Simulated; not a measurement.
# Te8Nb6, r2SCAN: a self-consistent calculation at fixed positions

Program: an electronic-structure code (development build), plane waves with its own PAW datasets. The cell is a known structure type with other elements put in, at an estimated volume. It was generated, and needn't be a real material.

## Input

Lengths are in Å, energies in eV and positions fractional. Keys for the starting density, mixing and convergence are left out.

```yaml
crystal:
  lattice:
    - [-4.568661, 4.568661, 4.568661]
    - [4.568661, -4.568661, 4.568661]
    - [4.568661, 4.568661, -4.568661]
  atoms:
    - { symbol: Te, position: [0.166, 0.166, 0.166] }
    - { symbol: Te, position: [0.834, 0.5, 0.0] }
    - { symbol: Te, position: [0.5, 0.0, 0.334] }
    - { symbol: Te, position: [0.0, 0.834, 0.5] }
    - { symbol: Te, position: [0.334, 0.5, 0.0] }
    - { symbol: Te, position: [0.666, 0.666, 0.666] }
    - { symbol: Te, position: [0.0, 0.334, 0.5] }
    - { symbol: Te, position: [0.5, 0.0, 0.834] }
    - { symbol: Nb, position: [0.25, 0.625, 0.375] }
    - { symbol: Nb, position: [0.375, 0.25, 0.625] }
    - { symbol: Nb, position: [0.75, 0.875, 0.125] }
    - { symbol: Nb, position: [0.125, 0.75, 0.875] }
    - { symbol: Nb, position: [0.625, 0.375, 0.25] }
    - { symbol: Nb, position: [0.875, 0.125, 0.75] }
kpoints:
  mp_grid: { grid: [3, 3, 3], shift: [0.0, 0.0, 0.0] }
magnetization:
  spin_polarized: false
scf:
  occupations: { method: methfessel_paxton, width: 0.2081 }
  lower_state_search: "off"
hamiltonian:
  pseudopotentials: { kind: paw }
  xc: r2scan
basis:
  ecutwfc: 500
```

## Result

- Free energy: -83333.7926 eV per cell, -5952.4138 eV per atom (its zero depends on the PAW datasets)
- Energy extrapolated to zero smearing: -83333.7999 eV per cell
- Valence electrons: 206
- k-points at the start of the run: 4
- Spin: not polarised

Electrons near each atom are the smooth valence density's integral over a sphere (radii in Å: Te 1.40, Nb 1.40). The spheres may overlap, only waves up to 11 Å⁻¹ are summed, and the values aren't ionic charges.

| Atom | Electrons |
|---|---|
| Te 1 | 14.10 |
| Te 2 | 14.10 |
| Te 3 | 14.10 |
| Te 4 | 14.10 |
| Te 5 | 14.10 |
| Te 6 | 14.10 |
| Te 7 | 14.10 |
| Te 8 | 14.10 |
| Nb 9 | 10.94 |
| Nb 10 | 10.94 |
| Nb 11 | 10.94 |
| Nb 12 | 10.94 |
| Nb 13 | 10.94 |
| Nb 14 | 10.94 |

Long-wave Fourier components of the smooth valence density, as the integral over the cell of the density times exp(-iG·r), in electrons:

| h k l | d, Å | Re | Im |
|---|---|---|---|
| 0 1 1 | 3.730 | -16.5 | 3.96 |
| 0 1 -2 | 3.730 | -16.5 | 3.96 |
| 0 2 -1 | 3.730 | 16.5 | 3.96 |
| 1 0 1 | 3.730 | -16.5 | 3.96 |
| 1 0 -2 | 3.730 | 16.5 | -3.96 |
| 1 1 0 | 3.730 | -16.5 | 3.96 |
| 1 1 -2 | 3.730 | 16.5 | -3.96 |
| 1 -2 0 | 3.730 | -16.5 | 3.96 |
| 1 -2 1 | 3.730 | 16.5 | -3.96 |
| 2 0 -1 | 3.730 | -16.5 | -3.96 |
| 2 -1 0 | 3.730 | 16.5 | 3.96 |
| 2 -1 -1 | 3.730 | 16.5 | 3.96 |
| 0 0 2 | 3.231 | 5.81 | 0.00 |
| 0 2 0 | 3.231 | 5.81 | 0.00 |

This state isn't known to be the ground state.
